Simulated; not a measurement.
# C3AsSiN2H11, a composed functional: a self-consistent calculation at fixed positions

Program: an electronic-structure code (development build), plane waves with its own PAW datasets. The system is an isolated atom, molecule or cluster in a periodic box.

## Input

Lengths are in Å, energies in eV and positions fractional. Keys for the starting density, mixing and convergence are left out.

```yaml
crystal:
  lattice:
    - [16.772201, 0.0, 0.0]
    - [0.0, 18.444862, 0.0]
    - [0.0, 0.0, 16.113941]
  atoms:
    - { symbol: C, position: [0.416489002, 0.652037236, 0.555611602] }
    - { symbol: As, position: [0.440730973, 0.553972024, 0.560108438] }
    - { symbol: C, position: [0.513600306, 0.512532962, 0.512131583] }
    - { symbol: Si, position: [0.566863503, 0.575590111, 0.432717112] }
    - { symbol: "N", position: [0.538528185, 0.435652289, 0.508103475] }
    - { symbol: "N", position: [0.591303118, 0.42783087, 0.585374623] }
    - { symbol: C, position: [0.612431898, 0.360763633, 0.581079525] }
    - { symbol: H, position: [0.438353129, 0.669337771, 0.500062737] }
    - { symbol: H, position: [0.438892952, 0.680670382, 0.600703917] }
    - { symbol: H, position: [0.351175787, 0.659865438, 0.543823108] }
    - { symbol: H, position: [0.513135167, 0.593642573, 0.365521446] }
    - { symbol: H, position: [0.630360327, 0.532365916, 0.387644003] }
    - { symbol: H, position: [0.599977667, 0.63153047, 0.47382362] }
    - { symbol: H, position: [0.487958368, 0.409673959, 0.524279797] }
    - { symbol: H, position: [0.544967009, 0.428537925, 0.632174606] }
    - { symbol: H, position: [0.642066436, 0.348654424, 0.525117675] }
    - { symbol: H, position: [0.648824213, 0.346583623, 0.634478554] }
    - { symbol: H, position: [0.564353582, 0.319329618, 0.590305685] }
kpoints:
  mp_grid: { grid: [1, 1, 1], shift: [0.0, 0.0, 0.0] }
magnetization:
  spin_polarized: false
scf:
  occupations: { method: gaussian, width: 0.1188 }
  lower_state_search: "off"
hamiltonian:
  pseudopotentials: { kind: paw }
  xc: { exchange: { pbe: 0.74, rpw86: 0.26 }, correlation: lyp }
basis:
  ecutwfc: 420
```

## Result

- Free energy: -7201.3589 eV per cell, -400.0755 eV per atom (its zero depends on the PAW datasets)
- Energy extrapolated to zero smearing: -7201.3589 eV per cell
- Valence electrons: 52
- k-points at the start of the run: 1
- Spin: not polarised

Electrons near each atom are the smooth valence density's integral over a sphere (radii in Å: C 1.06, As 1.40, Si 1.40, N 1.02, H 0.66). The spheres may overlap, only waves up to 11 Å⁻¹ are summed, and the values aren't ionic charges.

| Atom | Electrons |
|---|---|
| C 1 | 4.72 |
| As 2 | 14.95 |
| C 3 | 4.45 |
| Si 4 | 4.21 |
| N 5 | 5.32 |
| N 6 | 5.55 |
| C 7 | 5.16 |
| H 8 | 0.98 |
| H 9 | 1.03 |
| H 10 | 0.83 |
| H 11 | 0.76 |
| H 12 | 0.72 |
| H 13 | 0.82 |
| H 14 | 1.00 |
| H 15 | 0.88 |
| H 16 | 0.93 |
| H 17 | 0.89 |
| H 18 | 0.86 |

Long-wave Fourier components of the smooth valence density, as its integral over the cell times exp(-iG·r), in electrons:

| h k l | d, Å | Re | Im |
|---|---|---|---|
| 0 1 0 | 18.445 | -42.4 | 3.63 |
| 1 0 0 | 16.772 | -45.3 | 3.05 |
| 0 0 1 | 16.114 | -46.5 | 11.7 |
| 1 1 0 | 12.409 | 45.9 | -6.11 |
| 1 -1 0 | 12.409 | 28.8 | 1.49 |
| 0 1 1 | 12.135 | 39.9 | -12.6 |
| 0 1 -1 | 12.135 | 36.1 | 5.35 |
| 1 0 1 | 11.620 | 41.3 | -12.1 |
| 1 0 -1 | 11.620 | 40.2 | 7.84 |
| 1 1 1 | 9.832 | -43.3 | 17.3 |
| 1 1 -1 | 9.832 | -39.1 | -6.86 |
| 1 -1 1 | 9.832 | -25.7 | 1.41 |
| 1 -1 -1 | 9.832 | -26.6 | -5.45 |
| 0 2 0 | 9.222 | 20.8 | -5.46 |

This state isn't known to be the ground state.
